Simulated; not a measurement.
# I2Au2H8, r2SCAN: a self-consistent calculation at fixed positions

Program: an electronic-structure code (development build), plane waves with its own PAW datasets. The cell is disordered. It was generated, and needn't be a real material.

## Input

Lengths are in Å, energies in eV and positions fractional. Keys for the starting density, mixing and convergence are left out.

```yaml
crystal:
  lattice:
    - [6.19153, -1.216563, -0.728594]
    - [-0.481016, 4.898941, -1.119856]
    - [-0.208215, -0.166223, 5.011396]
  atoms:
    - { symbol: I, position: [0.940624, 0.34296, 0.100285] }
    - { symbol: I, position: [0.449401, 0.16288, 0.405672] }
    - { symbol: Au, position: [0.547157, 0.759189, 0.872075] }
    - { symbol: Au, position: [0.055304, 0.792922, 0.764099] }
    - { symbol: H, position: [0.892046, 0.887652, 0.188714] }
    - { symbol: H, position: [0.236992, 0.271665, 0.816766] }
    - { symbol: H, position: [0.086076, 0.340782, 0.558504] }
    - { symbol: H, position: [0.751165, 0.668814, 0.319468] }
    - { symbol: H, position: [0.319885, 0.562758, 0.418549] }
    - { symbol: H, position: [0.323231, 0.502942, 0.107186] }
    - { symbol: H, position: [0.526114, 0.721272, 0.323611] }
    - { symbol: H, position: [0.568191, 0.335138, 0.962678] }
kpoints:
  mp_grid: { grid: [3, 4, 4], shift: [0.0, 0.5, 0.5] }
magnetization:
  spin_polarized: false
scf:
  occupations: { method: fermi_dirac }
  lower_state_search: "off"
hamiltonian:
  pseudopotentials: { kind: paw }
  xc: r2scan
basis:
  ecutwfc: 500
```

## Result

- Free energy: -41496.6088 eV per cell, -3458.0507 eV per atom (its zero depends on the PAW datasets)
- Energy extrapolated to zero smearing: -41496.5431 eV per cell
- Valence electrons: 80
- k-points at the start of the run: 24
- Spin: not polarised

Electrons near each atom are the smooth valence density's integral over a sphere (radii in Å: I 1.40, Au 1.40, H 0.66). The spheres may overlap, only waves up to 11 Å⁻¹ are summed, and the values aren't ionic charges.

| Atom | Electrons |
|---|---|
| I 1 | 14.94 |
| I 2 | 15.00 |
| Au 3 | 17.62 |
| Au 4 | 17.61 |
| H 5 | 0.47 |
| H 6 | 0.49 |
| H 7 | 0.48 |
| H 8 | 0.50 |
| H 9 | 0.50 |
| H 10 | 0.51 |
| H 11 | 0.49 |
| H 12 | 0.47 |

Long-wave Fourier components of the smooth valence density, as its integral over the cell times exp(-iG·r), in electrons:

| h k l | d, Å | Re | Im |
|---|---|---|---|
| 1 0 0 | 5.985 | -1.48 | -1.04 |
| 0 0 1 | 4.734 | 11.6 | 9.29 |
| 0 1 0 | 4.658 | 2.19 | 7.80 |
| 1 -1 0 | 4.375 | -8.20 | -3.65 |
| 1 0 -1 | 4.204 | 6.60 | 5.62 |
| 0 1 -1 | 3.969 | 23.4 | 5.44 |
| 1 -1 1 | 3.418 | -0.51 | 27.3 |
| 1 0 1 | 3.361 | 12.1 | 12.0 |
| 1 1 0 | 3.232 | -7.85 | -4.21 |
| 1 1 -1 | 3.208 | 7.15 | -29.1 |
| 1 -1 -1 | 3.041 | -4.49 | 12.2 |
| 2 0 0 | 2.993 | 33.5 | -1.02 |
| 2 -1 0 | 2.959 | -19.2 | -8.10 |
| 0 1 1 | 2.912 | -34.0 | 12.6 |

This state isn't known to be the ground state.
